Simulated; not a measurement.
# Ba3Yb4O9, a composed functional: a self-consistent calculation at fixed positions

Program: an electronic-structure code (development build), plane waves with its own PAW datasets. The cell is a slab in vacuum. It was generated, and needn't be a real material.

## Input

Lengths are in Å, energies in eV and positions fractional. Keys for the starting density, mixing and convergence are left out.

```yaml
crystal:
  lattice:
    - [12.287681, 0.0, 0.0]
    - [-1.351455, -6.089755, 0.0]
    - [0.0, 0.0, 14.371996]
  atoms:
    - { symbol: Ba, position: [0.249411, 0.728987, 0.202156] }
    - { symbol: Ba, position: [0.687705, 0.958978, 0.1646] }
    - { symbol: Ba, position: [0.465956, 0.340915, 0.186776] }
    - { symbol: Yb, position: [0.685878, 0.433638, 0.006051] }
    - { symbol: Yb, position: [0.434282, 0.801389, 0.057033] }
    - { symbol: Yb, position: [0.93279, 0.563627, 0.132125] }
    - { symbol: Yb, position: [0.174817, 0.180046, 0.103776] }
    - { symbol: O, position: [0.460619, 0.911649, 0.207074] }
    - { symbol: O, position: [0.325955, 0.462688, 0.091265] }
    - { symbol: O, position: [0.282786, 0.971029, 0.044852] }
    - { symbol: O, position: [0.553405, 0.121583, 0.004264] }
    - { symbol: O, position: [0.582809, 0.675388, 0.023783] }
    - { symbol: O, position: [0.732926, 0.424772, 0.148586] }
    - { symbol: O, position: [0.010001, 0.9376, 0.108314] }
    - { symbol: O, position: [0.075859, 0.419179, 0.165089] }
    - { symbol: O, position: [0.173645, 0.094602, 0.247539] }
kpoints:
  mp_grid: { grid: [2, 3, 1], shift: [0.5, 0.0, 0.0] }
magnetization:
  spin_polarized: false
scf:
  occupations: { method: fermi_dirac }
  lower_state_search: standard
hamiltonian:
  pseudopotentials: { kind: paw }
  xc: { exchange: r2scan, correlation: pbesol }
basis:
  ecutwfc: 500
```

## Result

- Free energy: -78333.4796 eV per cell, -4895.8425 eV per atom (its zero depends on the PAW datasets)
- Energy extrapolated to zero smearing: -78333.0410 eV per cell
- Valence electrons: 180
- k-points at the start of the run: 3
- Spin: not polarised

Electrons near each atom are the smooth valence density's integral over a sphere (radii in Å: Ba 1.40, Yb 1.40, O 0.95). The spheres may overlap, only waves up to 11 Å⁻¹ are summed, and the values aren't ionic charges.

| Atom | Electrons |
|---|---|
| Ba 1 | 7.44 |
| Ba 2 | 7.31 |
| Ba 3 | 7.37 |
| Yb 4 | 22.19 |
| Yb 5 | 22.07 |
| Yb 6 | 21.98 |
| Yb 7 | 22.10 |
| O 8 | 5.64 |
| O 9 | 5.70 |
| O 10 | 5.60 |
| O 11 | 5.57 |
| O 12 | 5.66 |
| O 13 | 5.64 |
| O 14 | 5.53 |
| O 15 | 5.63 |
| O 16 | 5.51 |

Long-wave Fourier components of the smooth valence density, as its integral over the cell times exp(-iG·r), in electrons:

| h k l | d, Å | Re | Im |
|---|---|---|---|
| 0 0 1 | 14.372 | 127 | -97.9 |
| 1 0 0 | 11.996 | -18.3 | -12.5 |
| 1 0 1 | 9.209 | -39.8 | -6.40 |
| 1 0 -1 | 9.209 | -0.66 | 5.20 |
| 0 0 2 | 7.186 | 31.1 | -107 |
| 1 0 2 | 6.165 | -45.2 | 5.42 |
| 1 0 -2 | 6.165 | -9.86 | 24.7 |
| 0 1 0 | 6.090 | -14.0 | 0.89 |
| 2 0 0 | 5.998 | -0.01 | -13.8 |
| 1 -1 0 | 5.978 | -10.1 | -21.8 |
| 0 1 1 | 5.607 | -14.1 | 4.93 |
| 0 1 -1 | 5.607 | -15.3 | -1.31 |
| 2 0 1 | 5.535 | -0.76 | -13.6 |
| 2 0 -1 | 5.535 | 0.90 | -7.39 |

This state isn't known to be the ground state.
